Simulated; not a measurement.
# Hf4CuSi4, PBE with spin-orbit coupling: a self-consistent calculation at fixed positions

Program: an electronic-structure code (development build), plane waves with its own PAW datasets. The cell is strained, with displaced atoms. It was generated, and needn't be a real material.

## Input

Lengths are in Å, energies in eV and positions fractional. Keys for the starting density, mixing and convergence are left out.

```yaml
crystal:
  lattice:
    - [-0.063052, 3.67697, 0.06363]
    - [4.710098, -1.919991, -0.188834]
    - [-1.602065, 1.732381, -7.93977]
  atoms:
    - { symbol: Hf, position: [0.089846, 0.831281, 0.624515] }
    - { symbol: Hf, position: [0.890165, 0.168867, 0.383006] }
    - { symbol: Hf, position: [0.754769, 0.350251, 0.843745] }
    - { symbol: Hf, position: [0.242883, 0.639125, 0.159999] }
    - { symbol: Cu, position: [0.000504, 0.997305, 0.997983] }
    - { symbol: Si, position: [0.372139, 0.373318, 0.609323] }
    - { symbol: Si, position: [0.605133, 0.616813, 0.387751] }
    - { symbol: Si, position: [0.468563, 0.772952, 0.855749] }
    - { symbol: Si, position: [0.541898, 0.216459, 0.150256] }
kpoints:
  mp_grid: { grid: [5, 4, 3], shift: [0.5, 0.0, 0.0] }
magnetization:
  noncollinear: true
  spin_orbit: true
scf:
  occupations: { method: fermi_dirac }
hamiltonian:
  pseudopotentials: { kind: paw_fr }
  xc: pbe
basis:
  ecutwfc: 420
```

## Result

- Free energy: -72134.5987 eV per cell, -8014.9554 eV per atom (its zero depends on the PAW datasets)
- Energy extrapolated to zero smearing: -72134.5466 eV per cell
- Valence electrons: 139
- k-points at the start of the run: 31
- Spin: spinor wavefunctions, with every site's spin moment under 0.01 μB

Electrons near each atom are the smooth valence density's integral over a sphere (radii in Å: Hf 1.40, Cu 1.40, Si 1.40). The spheres may overlap, only waves up to 11 Å⁻¹ are summed, and the values aren't ionic charges.

| Atom | Electrons |
|---|---|
| Hf 1 | 24.25 |
| Hf 2 | 24.28 |
| Hf 3 | 24.23 |
| Hf 4 | 24.26 |
| Cu 5 | 19.13 |
| Si 6 | 4.05 |
| Si 7 | 4.05 |
| Si 8 | 4.01 |
| Si 9 | 3.97 |

Long-wave Fourier components of the smooth valence density, as its integral over the cell times exp(-iG·r), in electrons:

| h k l | d, Å | Re | Im |
|---|---|---|---|
| 0 0 1 | 8.017 | 8.33 | 0.63 |
| 0 1 0 | 4.618 | 8.72 | -0.70 |
| 0 1 -1 | 4.313 | -10.6 | -1.37 |
| 0 0 2 | 4.008 | 1.41 | 0.76 |
| 0 1 1 | 3.749 | -8.00 | 1.79 |
| 1 -1 1 | 3.404 | 40.9 | 1.12 |
| 1 -1 0 | 3.363 | -17.6 | 0.43 |
| 1 0 0 | 3.356 | 41.8 | 1.81 |
| 0 1 -2 | 3.302 | -29.3 | -2.39 |
| 1 0 1 | 3.239 | -19.9 | 0.30 |
| 1 0 -1 | 2.971 | 8.64 | -2.59 |
| 1 -1 2 | 2.945 | 8.47 | -1.76 |
| 1 -1 -1 | 2.867 | -38.0 | -1.89 |
| 0 1 2 | 2.811 | 72.8 | -0.59 |

This state isn't known to be the ground state.
